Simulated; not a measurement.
# Co8B2Tb2, r2SCAN: a self-consistent calculation at fixed positions

Program: an electronic-structure code (development build), plane waves with its own PAW datasets. The cell is a slab in vacuum. It was generated, and needn't be a real material.

## Input

Lengths are in Å, energies in eV and positions fractional. Keys for the starting density, mixing and convergence are left out.

```yaml
crystal:
  lattice:
    - [5.190698, 0.0, 0.0]
    - [-2.77169, 8.453311, 0.0]
    - [0.0, 0.0, 12.938671]
  atoms:
    - { symbol: Co, position: [0.194115, 0.079766, 0.077085] }
    - { symbol: Co, position: [0.373398, 0.28489, 0.270206] }
    - { symbol: B, position: [0.033249, 0.681415, 0.244259] }
    - { symbol: B, position: [0.505824, 0.636076, 0.127254] }
    - { symbol: Co, position: [0.234142, 0.992575, 0.259903] }
    - { symbol: Co, position: [0.373972, 0.821904, 0.098552] }
    - { symbol: Co, position: [0.859497, 0.829674, 0.112342] }
    - { symbol: Co, position: [0.766369, 0.477317, 0.229452] }
    - { symbol: Co, position: [0.202846, 0.483831, 0.223248] }
    - { symbol: Co, position: [0.382079, 0.393475, 0.10718] }
    - { symbol: Tb, position: [0.828831, 0.155843, 0.161126] }
    - { symbol: Tb, position: [0.907342, 0.549981, 0.017916] }
kpoints:
  mp_grid: { grid: [4, 2, 1], shift: [0.5, 0.5, 0.0] }
magnetization:
  spin_polarized: false
scf:
  occupations: { method: fermi_dirac, width: 0.116 }
  lower_state_search: standard
hamiltonian:
  pseudopotentials: { kind: paw }
  xc: r2scan
basis:
  ecutwfc: 500
```

## Result

- Free energy: -61251.2287 eV per cell, -5104.2691 eV per atom (its zero depends on the PAW datasets)
- Energy extrapolated to zero smearing: -61250.5763 eV per cell
- Valence electrons: 180
- k-points at the start of the run: 4
- Spin: not polarised

Electrons near each atom are the smooth valence density's integral over a sphere (radii in Å: Co 1.39, B 1.15, Tb 1.40). The spheres may overlap, only waves up to 11 Å⁻¹ are summed, and the values aren't ionic charges.

| Atom | Electrons |
|---|---|
| Co 1 | 16.44 |
| Co 2 | 16.56 |
| B 3 | 2.45 |
| B 4 | 2.72 |
| Co 5 | 16.18 |
| Co 6 | 16.45 |
| Co 7 | 16.57 |
| Co 8 | 16.90 |
| Co 9 | 17.08 |
| Co 10 | 17.03 |
| Tb 11 | 16.82 |
| Tb 12 | 16.75 |

Long-wave Fourier components of the smooth valence density, as its integral over the cell times exp(-iG·r), in electrons:

| h k l | d, Å | Re | Im |
|---|---|---|---|
| 0 0 1 | 12.939 | 85.9 | -128 |
| 0 1 0 | 8.453 | -12.9 | -12.7 |
| 0 1 1 | 7.077 | -21.5 | 15.9 |
| 0 1 -1 | 7.077 | 15.3 | 0.89 |
| 0 0 2 | 6.469 | -34.7 | -84.0 |
| 0 1 2 | 5.138 | 12.8 | 20.1 |
| 0 1 -2 | 5.138 | 3.16 | 31.5 |
| 1 -1 0 | 4.990 | 17.7 | -28.0 |
| 1 0 0 | 4.932 | 9.79 | -27.1 |
| 1 -1 1 | 4.656 | -9.31 | -22.5 |
| 1 -1 -1 | 4.656 | 23.0 | 8.43 |
| 1 0 1 | 4.609 | -12.9 | -3.94 |
| 1 0 -1 | 4.609 | 35.5 | -2.69 |
| 0 0 3 | 4.313 | -23.4 | -5.88 |

This state isn't known to be the ground state.
